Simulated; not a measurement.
# F9Sc3, a composed functional: a self-consistent calculation at fixed positions

Program: an electronic-structure code (development build), plane waves with its own PAW datasets. The cell matches entry 7230297 of the Crystallography Open Database, at 1.023 times its volume per atom.

## Input

Lengths are in Å, energies in eV and positions fractional. Keys for the starting density, mixing and convergence are left out.

```yaml
crystal:
  lattice:
    - [7.87631713, 0.0, 0.0]
    - [-3.93815857, 6.82108903, 0.0]
    - [0.0, 0.0, 4.04226156]
  atoms:
    - { symbol: F, position: [0.21274, 0.4255, 0.0] }
    - { symbol: F, position: [0.78724, 0.21274, 0.0] }
    - { symbol: F, position: [0.5745, 0.78724, 0.0] }
    - { symbol: F, position: [0.78726, 0.5745, 0.0] }
    - { symbol: F, position: [0.21276, 0.78726, 0.0] }
    - { symbol: F, position: [0.4255, 0.21276, 0.0] }
    - { symbol: F, position: [0.5, 0.0, 0.5] }
    - { symbol: F, position: [0.5, 0.5, 0.5] }
    - { symbol: F, position: [0.0, 0.5, 0.5] }
    - { symbol: Sc, position: [0.5, 0.0, 0.0] }
    - { symbol: Sc, position: [0.5, 0.5, 0.0] }
    - { symbol: Sc, position: [0.0, 0.5, 0.0] }
kpoints:
  mp_grid: { grid: [3, 3, 5], shift: [0.0, 0.0, 0.5] }
magnetization:
  spin_polarized: false
scf:
  occupations: { method: fermi_dirac }
  lower_state_search: "off"
hamiltonian:
  pseudopotentials: { kind: paw }
  xc: { exchange: b88, correlation: pbe }
basis:
  ecutwfc: 420
```

## Result

- Free energy: -13733.7633 eV per cell, -1144.4803 eV per atom (its zero depends on the PAW datasets)
- Energy extrapolated to zero smearing: -13733.7633 eV per cell
- Valence electrons: 96
- k-points at the start of the run: 9
- Spin: not polarised

Electrons near each atom are the smooth valence density's integral over a sphere (radii in Å: F 0.96, Sc 1.40). The spheres may overlap, only waves up to 11 Å⁻¹ are summed, and the values aren't ionic charges.

| Atom | Electrons |
|---|---|
| F 1 | 6.75 |
| F 2 | 6.75 |
| F 3 | 6.75 |
| F 4 | 6.75 |
| F 5 | 6.75 |
| F 6 | 6.75 |
| F 7 | 6.75 |
| F 8 | 6.75 |
| F 9 | 6.75 |
| Sc 10 | 10.04 |
| Sc 11 | 10.04 |
| Sc 12 | 10.04 |

Long-wave Fourier components of the smooth valence density, as its integral over the cell times exp(-iG·r), in electrons:

| h k l | d, Å | Re | Im |
|---|---|---|---|
| 1 0 0 | 6.821 | -21.8 | 0.00 |
| 0 1 0 | 6.821 | -21.8 | 0.00 |
| 1 -1 0 | 6.821 | -21.8 | 0.00 |
| 0 0 1 | 4.042 | 41.2 | 0.00 |
| 1 1 0 | 3.938 | -17.1 | 0.00 |
| 2 -1 0 | 3.938 | -17.1 | 0.00 |
| 1 -2 0 | 3.938 | -17.1 | 0.00 |
| 1 0 1 | 3.478 | -6.07 | 0.00 |
| 1 0 -1 | 3.478 | -6.07 | 0.00 |
| 0 1 1 | 3.478 | -6.07 | 0.00 |
| 0 1 -1 | 3.478 | -6.07 | 0.00 |
| 1 -1 1 | 3.478 | -6.07 | 0.00 |
| 1 -1 -1 | 3.478 | -6.07 | 0.00 |
| 2 0 0 | 3.410 | 24.0 | 0.00 |

This state isn't known to be the ground state.
